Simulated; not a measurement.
# K2OsO2Cl4, r2SCAN: a self-consistent calculation at fixed positions

Program: an electronic-structure code (development build), plane waves with its own PAW datasets. The cell is strained, with displaced atoms. It was generated, and needn't be a real material.

## Input

Lengths are in Å, energies in eV and positions fractional. Keys for the starting density, mixing and convergence are left out.

```yaml
crystal:
  lattice:
    - [-3.537929, 3.552498, 4.481062]
    - [3.539075, -3.504732, 4.443822]
    - [3.530354, 3.497157, -4.442906]
  atoms:
    - { symbol: K, position: [0.739929, 0.222086, 0.473993] }
    - { symbol: K, position: [0.262117, 0.759939, 0.496496] }
    - { symbol: Os, position: [0.988288, 0.006378, 0.991545] }
    - { symbol: O, position: [0.231628, 0.226461, 0.023699] }
    - { symbol: O, position: [0.799035, 0.793632, 0.98068] }
    - { symbol: Cl, position: [0.276487, 0.226538, 0.501365] }
    - { symbol: Cl, position: [0.226612, 0.736552, 0.979985] }
    - { symbol: Cl, position: [0.759896, 0.737297, 0.500344] }
    - { symbol: Cl, position: [0.728146, 0.247417, 0.97794] }
kpoints:
  mp_grid: { grid: [3, 3, 4], shift: [0.0, 0.5, 0.0] }
magnetization:
  spin_polarized: false
scf:
  occupations: { method: fermi_dirac }
  lower_state_search: "off"
hamiltonian:
  pseudopotentials: { kind: paw }
  xc: r2scan
basis:
  ecutwfc: 500
```

## Result

- Free energy: -19960.6477 eV per cell, -2217.8497 eV per atom (its zero depends on the PAW datasets)
- Energy extrapolated to zero smearing: -19960.6474 eV per cell
- Valence electrons: 74
- k-points at the start of the run: 19
- Spin: not polarised

Electrons near each atom are the smooth valence density's integral over a sphere (radii in Å: K 1.40, Os 1.40, O 0.95, Cl 1.28). The spheres may overlap, only waves up to 11 Å⁻¹ are summed, and the values aren't ionic charges.

| Atom | Electrons |
|---|---|
| K 1 | 7.79 |
| K 2 | 7.80 |
| Os 3 | 15.10 |
| O 4 | 5.48 |
| O 5 | 5.64 |
| Cl 6 | 6.19 |
| Cl 7 | 6.19 |
| Cl 8 | 6.21 |
| Cl 9 | 6.19 |

Long-wave Fourier components of the smooth valence density, as the integral over the cell of the density times exp(-iG·r), in electrons:

| h k l | d, Å | Re | Im |
|---|---|---|---|
| 1 0 0 | 5.561 | 13.8 | 0.70 |
| 0 1 0 | 5.542 | 17.0 | -0.59 |
| 1 0 -1 | 5.541 | 17.4 | -0.17 |
| 0 1 -1 | 5.503 | 15.1 | -1.39 |
| 1 -1 0 | 4.997 | 9.15 | -1.57 |
| 0 0 1 | 4.986 | 9.33 | 0.74 |
| 1 1 -1 | 4.462 | 10.6 | 2.28 |
| 1 -1 -1 | 3.535 | 14.1 | 0.91 |
| 1 -1 1 | 3.525 | 14.3 | 1.67 |
| 2 0 -1 | 3.341 | 12.6 | -1.77 |
| 1 1 0 | 3.338 | 11.8 | 3.75 |
| 0 2 -1 | 3.316 | 12.2 | 1.83 |
| 1 1 -2 | 3.312 | 13.2 | -1.89 |
| 2 -1 0 | 2.985 | 9.86 | 1.68 |

This state isn't known to be the ground state.
